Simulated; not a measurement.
# Nd2O2Cl2Sb2Ag2Mg2, a composed functional: a self-consistent calculation at fixed positions

Program: an electronic-structure code (development build), plane waves with its own PAW datasets. The cell is a stack of two films. It was generated, and needn't be a real material.

## Input

Lengths are in Å, energies in eV and positions fractional. Keys for the starting density, mixing and convergence are left out.

```yaml
crystal:
  lattice:
    - [6.869853, -0.062687, -0.029575]
    - [-0.038689, 4.225943, 0.016788]
    - [-0.040204, 0.036977, 9.264231]
  atoms:
    - { symbol: Nd, position: [0.281843, 0.29508, 0.296649] }
    - { symbol: Nd, position: [0.89116, 0.886661, 0.102005] }
    - { symbol: O, position: [0.101587, 0.291194, 0.085524] }
    - { symbol: O, position: [0.095617, 0.854129, 0.308505] }
    - { symbol: Cl, position: [0.696024, 0.249442, 0.305773] }
    - { symbol: Cl, position: [0.400529, 0.790415, 0.108738] }
    - { symbol: Sb, position: [0.852201, 0.253722, 0.831837] }
    - { symbol: Sb, position: [0.377079, 0.693612, 0.595007] }
    - { symbol: Ag, position: [0.118037, 0.731726, 0.815982] }
    - { symbol: Ag, position: [0.107513, 0.231676, 0.596022] }
    - { symbol: Mg, position: [0.42107, 0.243382, 0.837187] }
    - { symbol: Mg, position: [0.732404, 0.699103, 0.55051] }
kpoints:
  mp_grid: { grid: [3, 4, 2], shift: [0.0, 0.0, 0.0] }
magnetization:
  spin_polarized: false
scf:
  occupations: { method: fermi_dirac, width: 0.0124 }
  lower_state_search: "off"
hamiltonian:
  pseudopotentials: { kind: paw }
  xc: { exchange: rpw86, correlation: lda }
basis:
  ecutwfc: 420
```

## Result

- Free energy: -50770.6480 eV per cell, -4230.8873 eV per atom (its zero depends on the PAW datasets)
- Energy extrapolated to zero smearing: -50770.6312 eV per cell
- Valence electrons: 142
- k-points at the start of the run: 14
- Spin: not polarised

Electrons near each atom are the smooth valence density's integral over a sphere (radii in Å: Nd 1.40, O 0.95, Cl 1.28, Sb 1.40, Ag 1.40, Mg 1.40). The spheres may overlap, only waves up to 11 Å⁻¹ are summed, and the values aren't ionic charges.

| Atom | Electrons |
|---|---|
| Nd 1 | 11.57 |
| Nd 2 | 11.59 |
| O 3 | 5.65 |
| O 4 | 5.63 |
| Cl 5 | 6.30 |
| Cl 6 | 6.30 |
| Sb 7 | 13.26 |
| Sb 8 | 13.38 |
| Ag 9 | 18.19 |
| Ag 10 | 18.16 |
| Mg 11 | 8.74 |
| Mg 12 | 8.82 |

Long-wave Fourier components of the smooth valence density, as its integral over the cell times exp(-iG·r), in electrons:

| h k l | d, Å | Re | Im |
|---|---|---|---|
| 0 0 1 | 9.264 | -4.12 | 19.5 |
| 1 0 0 | 6.869 | 25.1 | -25.3 |
| 1 0 -1 | 5.540 | 3.58 | -0.13 |
| 1 0 1 | 5.495 | 14.3 | 16.6 |
| 0 0 2 | 4.632 | -13.8 | -8.48 |
| 0 1 0 | 4.225 | 1.20 | -4.96 |
| 0 1 1 | 3.856 | 6.07 | -8.52 |
| 1 0 -2 | 3.856 | -0.10 | 10.2 |
| 0 1 -1 | 3.833 | 9.69 | 7.46 |
| 1 0 2 | 3.825 | -8.49 | 8.45 |
| 1 -1 0 | 3.628 | 8.19 | 9.23 |
| 1 1 0 | 3.570 | 8.31 | -0.57 |
| 2 0 0 | 3.434 | -5.60 | -0.81 |
| 1 -1 -1 | 3.392 | -11.4 | 4.98 |

This state isn't known to be the ground state.
